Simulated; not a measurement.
# SrCd2Sb2, r2SCANh: a self-consistent calculation at fixed positions

Program: an electronic-structure code (development build), plane waves with its own PAW datasets. The cell matches entry 7221362 of the Crystallography Open Database, at 1.015 times its volume per atom.

## Input

Lengths are in Å, energies in eV and positions fractional. Keys for the starting density, mixing and convergence are left out.

```yaml
crystal:
  lattice:
    - [2.36652, 4.098929, 0.0]
    - [-2.36652, 4.098929, 0.0]
    - [0.0, 0.0, 7.861932]
  atoms:
    - { symbol: Sr, position: [0.0, 0.0, 0.0] }
    - { symbol: Cd, position: [0.3333, 0.3334, 0.6308] }
    - { symbol: Cd, position: [0.6667, 0.6666, 0.3692] }
    - { symbol: Sb, position: [0.3333, 0.3334, 0.2508] }
    - { symbol: Sb, position: [0.6667, 0.6666, 0.7492] }
kpoints:
  mp_grid: { grid: [3, 3, 1], shift: [0, 0, 0] }
magnetization:
  spin_polarized: false
scf:
  occupations: { method: fermi_dirac }
hamiltonian:
  pseudopotentials: { kind: paw }
  xc: r2scanh
basis:
  ecutwfc: 500
```

## Result

The hybrid ran on the mesh above. Its free energy and density were then corrected to a 5×5×3 mesh, by adding the change that an r2SCAN run showed between the two meshes.

- Free energy: -33092.7041 eV per cell, -6618.5408 eV per atom (its zero depends on the PAW datasets)
- Valence electrons: 80
- k-points at the start of the run: 4
- Spin: not polarised

Electrons near each atom are the smooth valence density's integral over a sphere (radii in Å: Sr 1.40, Cd 1.40, Sb 1.40). The spheres may overlap, only waves up to 11 Å⁻¹ are summed, and the values aren't ionic charges.

| Atom | Electrons |
|---|---|
| Sr 1 | 7.98 |
| Cd 2 | 18.68 |
| Cd 3 | 18.68 |
| Sb 4 | 13.25 |
| Sb 5 | 13.25 |

Long-wave Fourier components of the smooth valence density, as its integral over the cell times exp(-iG·r), in electrons:

| h k l | d, Å | Re | Im |
|---|---|---|---|
| 0 0 1 | 7.862 | -17.0 | 0.00 |
| 0 1 0 | 4.099 | -20.8 | 0.00 |
| 1 0 0 | 4.099 | -20.8 | 0.00 |
| 1 1 0 | 4.099 | -20.8 | 0.00 |
| 0 0 2 | 3.931 | -18.0 | 0.00 |
| 0 1 1 | 3.635 | 17.0 | 0.00 |
| 0 1 -1 | 3.635 | 14.6 | 0.00 |
| 1 1 1 | 3.635 | 14.6 | 0.00 |
| 1 1 -1 | 3.635 | 17.0 | 0.00 |
| 1 0 1 | 3.635 | 17.0 | 0.00 |
| 1 0 -1 | 3.635 | 14.6 | 0.00 |
| 0 1 2 | 2.837 | -8.50 | 0.00 |
| 0 1 -2 | 2.837 | 36.0 | 0.00 |
| 1 0 2 | 2.837 | -8.52 | 0.00 |

This state isn't known to be the ground state.
